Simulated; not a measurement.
# HgYb, PBE: a self-consistent calculation at fixed positions

Program: an electronic-structure code (development build), plane waves with its own PAW datasets. The cell is a known structure type with other elements put in, at an estimated volume. It was generated, and needn't be a real material.

## Input

Lengths are in Å, energies in eV and positions fractional. Keys for the starting density, mixing and convergence are left out.

```yaml
crystal:
  lattice:
    - [3.535386, 0.0, 0.0]
    - [0.0, 3.535386, 0.0]
    - [0.0, 0.0, 3.535386]
  atoms:
    - { symbol: Hg, position: [0.0, 0.0, 0.0] }
    - { symbol: Yb, position: [0.5, 0.5, 0.5] }
kpoints:
  mp_grid: { grid: [5, 5, 5], shift: [0.5, 0.5, 0.5] }
magnetization:
  spin_polarized: false
scf:
  occupations: { method: fermi_dirac }
  lower_state_search: "off"
hamiltonian:
  pseudopotentials: { kind: paw }
  xc: pbe
basis:
  ecutwfc: 420
```

## Result

- Free energy: -27609.2956 eV per cell, -13804.6478 eV per atom (its zero depends on the PAW datasets)
- Energy extrapolated to zero smearing: -27609.2414 eV per cell
- Valence electrons: 44
- k-points at the start of the run: 10
- Spin: not polarised

Electrons near each atom are the smooth valence density's integral over a sphere (radii in Å: Hg 1.40, Yb 1.40). The spheres may overlap, only waves up to 11 Å⁻¹ are summed, and the values aren't ionic charges.

| Atom | Electrons |
|---|---|
| Hg 1 | 18.80 |
| Yb 2 | 22.16 |

Long-wave Fourier components of the smooth valence density, as its integral over the cell times exp(-iG·r), in electrons:

| h k l | d, Å | Re | Im |
|---|---|---|---|
| 0 0 1 | 3.535 | -3.81 | 0.00 |
| 0 1 0 | 3.535 | -3.81 | 0.00 |
| 1 0 0 | 3.535 | -3.81 | 0.00 |
| 0 1 1 | 2.500 | 25.0 | 0.00 |
| 0 1 -1 | 2.500 | 25.0 | 0.00 |
| 1 0 1 | 2.500 | 25.0 | 0.00 |
| 1 0 -1 | 2.500 | 25.0 | 0.00 |
| 1 1 0 | 2.500 | 25.0 | 0.00 |
| 1 -1 0 | 2.500 | 25.0 | 0.00 |
| 1 1 1 | 2.041 | -4.31 | 0.00 |
| 1 1 -1 | 2.041 | -4.31 | 0.00 |
| 1 -1 1 | 2.041 | -4.31 | 0.00 |
| 1 -1 -1 | 2.041 | -4.31 | 0.00 |
| 0 0 2 | 1.768 | 16.4 | 0.00 |

This state isn't known to be the ground state.
